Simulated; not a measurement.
# Ge2Hg2Ir2, a composed functional: a self-consistent calculation at fixed positions

Program: an electronic-structure code (development build), plane waves with its own PAW datasets. The cell is a known structure type with other elements put in, at an estimated volume. It was generated, and needn't be a real material.

## Input

Lengths are in Å, energies in eV and positions fractional. Keys for the starting density, mixing and convergence are left out.

```yaml
crystal:
  lattice:
    - [2.153167, 3.729395, 0.0]
    - [-2.153167, 3.729395, 0.0]
    - [0.0, 0.0, 7.459734]
  atoms:
    - { symbol: Ge, position: [0.3333, 0.3334, 0.4582] }
    - { symbol: Ge, position: [0.6666, 0.6667, 0.9582] }
    - { symbol: Hg, position: [0.3333, 0.3334, 0.0014] }
    - { symbol: Hg, position: [0.6666, 0.6667, 0.5014] }
    - { symbol: Ir, position: [0.0, 0.0, 0.25] }
    - { symbol: Ir, position: [0.0, 0.0, 0.75] }
kpoints:
  mp_grid: { grid: [3, 3, 2], shift: [0, 0, 0] }
magnetization:
  spin_polarized: false
scf:
  occupations: { method: fermi_dirac }
hamiltonian:
  pseudopotentials: { kind: paw }
  xc:
    exchange: pbe
    correlation: pbe
    exx: { coeff: 0.387, omega: 0.169 }
basis:
  ecutwfc: 420
```

## Result

The hybrid ran on the mesh above. Its free energy and density were then corrected to a 5×5×3 mesh, by adding the change that a PBE run showed between the two meshes.

- Free energy: -60099.3604 eV per cell, -10016.5601 eV per atom (its zero depends on the PAW datasets)
- Valence electrons: 102
- k-points at the start of the run: 8
- Spin: not polarised

Electrons near each atom are the smooth valence density's integral over a sphere (radii in Å: Ge 1.40, Hg 1.40, Ir 1.40). The spheres may overlap, only waves up to 11 Å⁻¹ are summed, and the values aren't ionic charges.

| Atom | Electrons |
|---|---|
| Ge 1 | 12.82 |
| Ge 2 | 12.82 |
| Hg 3 | 18.77 |
| Hg 4 | 18.77 |
| Ir 5 | 15.64 |
| Ir 6 | 15.64 |

Long-wave Fourier components of the smooth valence density, as its integral over the cell times exp(-iG·r), in electrons:

| h k l | d, Å | Re | Im |
|---|---|---|---|
| 0 0 2 | 3.730 | 23.5 | 10.3 |
| 1 1 0 | 3.729 | -1.30 | 0.00 |
| 1 0 0 | 3.729 | -1.32 | -0.01 |
| 0 1 0 | 3.729 | -1.32 | 0.01 |
| 1 1 1 | 3.336 | 4.75 | 6.44 |
| 1 1 -1 | 3.336 | -4.75 | 6.44 |
| 1 0 1 | 3.336 | -4.75 | -6.45 |
| 1 0 -1 | 3.336 | 4.75 | -6.45 |
| 0 1 1 | 3.336 | -4.75 | -6.45 |
| 0 1 -1 | 3.336 | 4.75 | -6.45 |
| 1 1 2 | 2.637 | -36.1 | -4.20 |
| 1 1 -2 | 2.637 | -36.1 | 4.20 |
| 0 1 2 | 2.637 | -36.1 | -4.20 |
| 0 1 -2 | 2.637 | -36.1 | 4.22 |

This state isn't known to be the ground state.
